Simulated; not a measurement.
# Ga2Hf4, r2SCAN: a self-consistent calculation at fixed positions

Program: an electronic-structure code (development build), plane waves with its own PAW datasets. The cell is a crystal's, with a point defect. It was generated, and needn't be a real material.

## Input

Lengths are in Å, energies in eV and positions fractional. Keys for the starting density, mixing and convergence are left out.

```yaml
crystal:
  lattice:
    - [0.047128, 0.008985, 5.340512]
    - [3.421103, -3.257904, 2.694357]
    - [3.511227, 3.395156, -2.634801]
  atoms:
    - { symbol: Ga, position: [0.243624, 0.028595, 0.046263] }
    - { symbol: Hf, position: [0.740475, 0.001339, 0.999808] }
    - { symbol: Hf, position: [0.674809, 0.477716, 0.86007] }
    - { symbol: Hf, position: [0.107191, 0.198997, 0.461975] }
    - { symbol: Ga, position: [0.313196, 0.497638, 0.187434] }
    - { symbol: Hf, position: [0.811165, 0.802879, 0.506886] }
kpoints:
  mp_grid: { grid: [4, 4, 4], shift: [0.0, 0.0, 0.5] }
magnetization:
  spin_polarized: false
scf:
  occupations: { method: cold, width: 0.1034 }
  lower_state_search: "off"
hamiltonian:
  pseudopotentials: { kind: paw }
  xc: r2scan
basis:
  ecutwfc: 500
```

## Result

- Free energy: -70511.7369 eV per cell, -11751.9561 eV per atom (its zero depends on the PAW datasets)
- Energy extrapolated to zero smearing: -70511.7363 eV per cell
- Valence electrons: 130
- k-points at the start of the run: 32
- Spin: not polarised

Electrons near each atom are the smooth valence density's integral over a sphere (radii in Å: Ga 1.40, Hf 1.40). The spheres may overlap, only waves up to 11 Å⁻¹ are summed, and the values aren't ionic charges.

| Atom | Electrons |
|---|---|
| Ga 1 | 12.58 |
| Hf 2 | 24.38 |
| Hf 3 | 24.00 |
| Hf 4 | 24.03 |
| Ga 5 | 11.98 |
| Hf 6 | 23.95 |

Long-wave Fourier components of the smooth valence density, as its integral over the cell times exp(-iG·r), in electrons:

| h k l | d, Å | Re | Im |
|---|---|---|---|
| 0 0 1 | 4.900 | 7.75 | -0.85 |
| 0 1 0 | 4.706 | 14.1 | -5.46 |
| 1 1 0 | 4.265 | -9.58 | -2.78 |
| 1 0 -1 | 4.194 | -1.67 | 19.2 |
| 1 0 0 | 4.171 | 9.60 | 25.2 |
| 1 1 -1 | 4.160 | 15.3 | 1.98 |
| 0 1 1 | 3.464 | -3.06 | -13.3 |
| 0 1 -1 | 3.329 | 4.14 | 5.13 |
| 1 1 1 | 2.717 | 33.8 | 12.0 |
| 1 0 -2 | 2.677 | 38.4 | 17.4 |
| 2 1 -1 | 2.670 | 28.3 | 15.8 |
| 1 0 1 | 2.659 | -48.0 | 3.39 |
| 1 2 0 | 2.647 | -46.7 | 3.88 |
| 1 1 -2 | 2.636 | -43.7 | -3.00 |

This state isn't known to be the ground state.
